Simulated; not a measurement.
# SnTl2As2S6, PBEsol: a self-consistent calculation at fixed positions

Program: an electronic-structure code (development build), plane waves with its own PAW datasets. The cell is a known structure type with other elements put in, at an estimated volume, with no exact symmetry. It was generated, and needn't be a real material.

## Input

Lengths are in Å, energies in eV and positions fractional. Keys for the starting density, mixing and convergence are left out.

```yaml
crystal:
  lattice:
    - [6.78869298, -0.0589929, -0.15000404]
    - [-3.44543569, 6.12446485, -0.07966034]
    - [-0.16087278, -0.19152851, 7.08388643]
  atoms:
    - { symbol: Sn, position: [0.988134, 0.988418, 0.026538] }
    - { symbol: Tl, position: [0.347631, 0.654946, 0.390599] }
    - { symbol: Tl, position: [0.660312, 0.331093, 0.612064] }
    - { symbol: As, position: [0.33358, 0.653892, 0.915777] }
    - { symbol: As, position: [0.681549, 0.327043, 0.066128] }
    - { symbol: S, position: [0.211694, 0.327409, 0.781382] }
    - { symbol: S, position: [0.665898, 0.883453, 0.784278] }
    - { symbol: S, position: [0.115309, 0.778757, 0.762544] }
    - { symbol: S, position: [0.796719, 0.651505, 0.227024] }
    - { symbol: S, position: [0.328872, 0.118163, 0.233773] }
    - { symbol: S, position: [0.868505, 0.210956, 0.225075] }
kpoints:
  mp_grid: { grid: [3, 3, 3], shift: [0.0, 0.5, 0.0] }
magnetization:
  spin_polarized: false
scf:
  occupations: { method: fermi_dirac }
  lower_state_search: "off"
hamiltonian:
  pseudopotentials: { kind: paw }
  xc: pbesol
basis:
  ecutwfc: 420
```

## Result

- Free energy: -43479.0473 eV per cell, -3952.6407 eV per atom (its zero depends on the PAW datasets)
- Energy extrapolated to zero smearing: -43479.0440 eV per cell
- Valence electrons: 106
- k-points at the start of the run: 14
- Spin: not polarised

Electrons near each atom are the smooth valence density's integral over a sphere (radii in Å: Sn 1.40, Tl 1.40, As 1.40, S 1.32). The spheres may overlap, only waves up to 11 Å⁻¹ are summed, and the values aren't ionic charges.

| Atom | Electrons |
|---|---|
| Sn 1 | 12.25 |
| Tl 2 | 11.11 |
| Tl 3 | 11.13 |
| As 4 | 14.18 |
| As 5 | 14.15 |
| S 6 | 5.29 |
| S 7 | 5.29 |
| S 8 | 5.20 |
| S 9 | 5.28 |
| S 10 | 5.23 |
| S 11 | 5.42 |

Long-wave Fourier components of the smooth valence density, as the integral over the cell of the density times exp(-iG·r), in electrons:

| h k l | d, Å | Re | Im |
|---|---|---|---|
| 0 0 1 | 7.071 | 23.7 | -0.55 |
| 0 1 0 | 6.088 | -9.08 | -0.74 |
| 1 -1 0 | 5.973 | -7.28 | 1.41 |
| 1 0 0 | 5.878 | -7.56 | 1.84 |
| 0 1 -1 | 4.739 | 13.2 | 1.98 |
| 1 0 -1 | 4.672 | 2.73 | 4.69 |
| 1 -1 -1 | 4.595 | 11.3 | 2.78 |
| 1 -1 1 | 4.532 | 0.53 | -0.73 |
| 0 1 1 | 4.497 | 1.82 | -2.74 |
| 1 0 1 | 4.383 | 14.8 | -0.43 |
| 0 0 2 | 3.536 | 5.43 | -1.09 |
| 1 -2 0 | 3.512 | 38.9 | -4.80 |
| 1 1 0 | 3.454 | 39.1 | 2.03 |
| 2 -1 0 | 3.391 | 38.4 | -5.38 |

This state isn't known to be the ground state.
